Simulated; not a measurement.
# In12Sr6As12, a composed functional: a self-consistent calculation at fixed positions

Program: an electronic-structure code (development build), plane waves with its own PAW datasets. The cell is a slab in vacuum. It was generated, and needn't be a real material.

## Input

Lengths are in Å, energies in eV and positions fractional. Keys for the starting density, mixing and convergence are left out.

```yaml
crystal:
  lattice:
    - [18.095417, 0.0, 0.0]
    - [-0.0402, -4.245546, 0.0]
    - [0.0, 0.0, 27.27304874]
  atoms:
    - { symbol: In, position: [0.182203, 0.73922, 0.4032021] }
    - { symbol: In, position: [0.165342, 0.248364, 0.54993292] }
    - { symbol: In, position: [0.173109, 0.802203, 0.68833701] }
    - { symbol: In, position: [0.667158, 0.767307, 0.31866404] }
    - { symbol: In, position: [0.664811, 0.199474, 0.46287834] }
    - { symbol: In, position: [0.678388, 0.724431, 0.58365522] }
    - { symbol: In, position: [0.331661, 0.773218, 0.40985691] }
    - { symbol: In, position: [0.323303, 0.259364, 0.54041864] }
    - { symbol: In, position: [0.335623, 0.729753, 0.68041241] }
    - { symbol: In, position: [0.836954, 0.778951, 0.31166299] }
    - { symbol: In, position: [0.830532, 0.250865, 0.45926392] }
    - { symbol: In, position: [0.81746, 0.742222, 0.60027746] }
    - { symbol: Sr, position: [0.002561, 0.258097, 0.37026766] }
    - { symbol: Sr, position: [0.995139, 0.728144, 0.51312665] }
    - { symbol: Sr, position: [0.997685, 0.285425, 0.63566016] }
    - { symbol: Sr, position: [0.501999, 0.215526, 0.36389081] }
    - { symbol: Sr, position: [0.50274, 0.751599, 0.50582626] }
    - { symbol: Sr, position: [0.500546, 0.282161, 0.64486029] }
    - { symbol: As, position: [0.599136, 0.721179, 0.41604297] }
    - { symbol: As, position: [0.613497, 0.237965, 0.54811379] }
    - { symbol: As, position: [0.623921, 0.86454, 0.68758698] }
    - { symbol: As, position: [0.107422, 0.693393, 0.32367325] }
    - { symbol: As, position: [0.112815, 0.317354, 0.4580624] }
    - { symbol: As, position: [0.105836, 0.722621, 0.59992054] }
    - { symbol: As, position: [0.875471, 0.801551, 0.40476218] }
    - { symbol: As, position: [0.886236, 0.288005, 0.54809241] }
    - { symbol: As, position: [0.894173, 0.75109, 0.67551259] }
    - { symbol: As, position: [0.380036, 0.699168, 0.32224639] }
    - { symbol: As, position: [0.400939, 0.260029, 0.47109489] }
    - { symbol: As, position: [0.406904, 0.772264, 0.59468929] }
kpoints:
  mp_grid: { grid: [1, 4, 1], shift: [0.5, 0.0, 0.0] }
magnetization:
  spin_polarized: false
scf:
  occupations: { method: gaussian, width: 0.2664 }
  lower_state_search: "off"
hamiltonian:
  pseudopotentials: { kind: paw }
  xc: { exchange: slater, correlation: pbe }
efield:
  axis: 3
  dipole_correction: true
  amplitude: 0.002
basis:
  ecutwfc: 420
```

## Result

- Free energy: -142063.4513 eV per cell, -4735.4484 eV per atom (its zero depends on the PAW datasets)
- Energy extrapolated to zero smearing: -142063.0928 eV per cell
- Valence electrons: 396
- k-points at the start of the run: 3
- Spin: not polarised

Electrons near each atom are the smooth valence density's integral over a sphere (radii in Å: In 1.40, Sr 1.40, As 1.40). The spheres may overlap, only waves up to 11 Å⁻¹ are summed, and the values aren't ionic charges.

| Atom | Electrons |
|---|---|
| In 1 | 11.49 |
| In 2 | 11.44 |
| In 3 | 11.33 |
| In 4 | 11.27 |
| In 5 | 11.49 |
| In 6 | 11.55 |
| In 7 | 11.44 |
| In 8 | 11.49 |
| In 9 | 11.34 |
| In 10 | 11.35 |
| In 11 | 11.46 |
| In 12 | 11.58 |
| Sr 13 | 8.03 |
| Sr 14 | 8.06 |
| Sr 15 | 8.09 |
| Sr 16 | 8.00 |
| Sr 17 | 8.12 |
| Sr 18 | 8.02 |
| As 19 | 14.03 |
| As 20 | 14.17 |
| As 21 | 13.61 |
| As 22 | 13.81 |
| As 23 | 13.96 |
| As 24 | 14.10 |
| As 25 | 14.04 |
| As 26 | 14.06 |
| As 27 | 13.89 |
| As 28 | 13.76 |
| As 29 | 14.14 |
| As 30 | 14.01 |

Long-wave Fourier components of the smooth valence density, as the integral over the cell of the density times exp(-iG·r), in electrons:

| h k l | d, Å | Re | Im |
|---|---|---|---|
| 0 0 1 | 27.273 | -292 | 6.34 |
| 1 0 0 | 18.095 | -2.27 | 3.45 |
| 1 0 1 | 15.078 | 4.58 | -2.88 |
| 1 0 -1 | 15.078 | 1.48 | -2.90 |
| 0 0 2 | 13.636 | 78.5 | -7.60 |
| 1 0 2 | 10.890 | -2.14 | 0.16 |
| 1 0 -2 | 10.890 | -8.52 | 4.60 |
| 0 0 3 | 9.091 | 58.6 | 5.06 |
| 2 0 0 | 9.047 | 6.03 | -0.13 |
| 2 0 1 | 8.587 | -5.15 | 1.65 |
| 2 0 -1 | 8.587 | -9.40 | -1.71 |
| 1 0 3 | 8.123 | 0.04 | 1.47 |
| 1 0 -3 | 8.123 | 17.1 | -7.49 |
| 2 0 2 | 7.539 | 6.87 | -3.18 |

This state isn't known to be the ground state.
